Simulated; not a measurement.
# O6NdHBa2, PBE: a self-consistent calculation at fixed positions

Program: an electronic-structure code (development build), plane waves with its own PAW datasets. The cell is a known structure type with other elements put in, at an estimated volume. It was generated, and needn't be a real material.

## Input

Lengths are in Å, energies in eV and positions fractional. Keys for the starting density, mixing and convergence are left out.

```yaml
crystal:
  lattice:
    - [3.004388, 2.997585, 4.233999]
    - [3.004388, -2.997585, 4.233999]
    - [3.024201, 2.997585, -4.233999]
  atoms:
    - { symbol: O, position: [0.292, 0.953, 0.193] }
    - { symbol: O, position: [0.24, 0.515, 0.807] }
    - { symbol: O, position: [0.708, 0.047, 0.807] }
    - { symbol: O, position: [0.76, 0.485, 0.193] }
    - { symbol: Nd, position: [0.0, 0.5, 0.5] }
    - { symbol: O, position: [0.276, 0.547, 0.271] }
    - { symbol: O, position: [0.724, 0.453, 0.729] }
    - { symbol: H, position: [0.5, 0.5, 0.0] }
    - { symbol: Ba, position: [0.7509, 0.9981, 0.2472] }
    - { symbol: Ba, position: [0.2491, 0.0019, 0.7528] }
kpoints:
  mp_grid: { grid: [4, 4, 4], shift: [0.5, 0.5, 0.5] }
magnetization:
  spin_polarized: false
scf:
  occupations: { method: fermi_dirac, width: 0.0186 }
  lower_state_search: "off"
hamiltonian:
  pseudopotentials: { kind: paw }
  xc: pbe
basis:
  ecutwfc: 420
```

## Result

- Free energy: -22649.5377 eV per cell, -2264.9538 eV per atom (its zero depends on the PAW datasets)
- Energy extrapolated to zero smearing: -22649.5295 eV per cell
- Valence electrons: 71
- k-points at the start of the run: 22
- Spin: not polarised

Electrons near each atom are the smooth valence density's integral over a sphere (radii in Å: O 0.95, Nd 1.40, H 0.66, Ba 1.40). The spheres may overlap, only waves up to 11 Å⁻¹ are summed, and the values aren't ionic charges.

| Atom | Electrons |
|---|---|
| O 1 | 5.44 |
| O 2 | 5.44 |
| O 3 | 5.44 |
| O 4 | 5.44 |
| Nd 5 | 11.64 |
| O 6 | 5.43 |
| O 7 | 5.43 |
| H 8 | 0.30 |
| Ba 9 | 7.36 |
| Ba 10 | 7.36 |

Long-wave Fourier components of the smooth valence density, as its integral over the cell times exp(-iG·r), in electrons:

| h k l | d, Å | Re | Im |
|---|---|---|---|
| 0 0 1 | 4.917 | -2.87 | 0.00 |
| 1 1 0 | 4.906 | -3.87 | 0.00 |
| 1 0 0 | 4.893 | 5.45 | 0.00 |
| 0 1 -1 | 4.893 | 5.45 | 0.00 |
| 0 1 0 | 4.251 | -9.09 | 0.00 |
| 1 0 1 | 4.251 | -9.09 | 0.00 |
| 1 1 -1 | 4.234 | 8.56 | 0.00 |
| 1 1 1 | 3.014 | 4.66 | 0.00 |
| 1 0 -1 | 3.002 | -5.73 | 0.00 |
| 0 1 -2 | 3.002 | -5.73 | 0.00 |
| 1 -1 1 | 2.998 | 5.19 | 0.00 |
| 2 1 0 | 2.997 | -6.26 | 0.00 |
| 1 2 -1 | 2.997 | -6.26 | 0.00 |
| 0 1 1 | 2.568 | 9.64 | 0.00 |

This state isn't known to be the ground state.
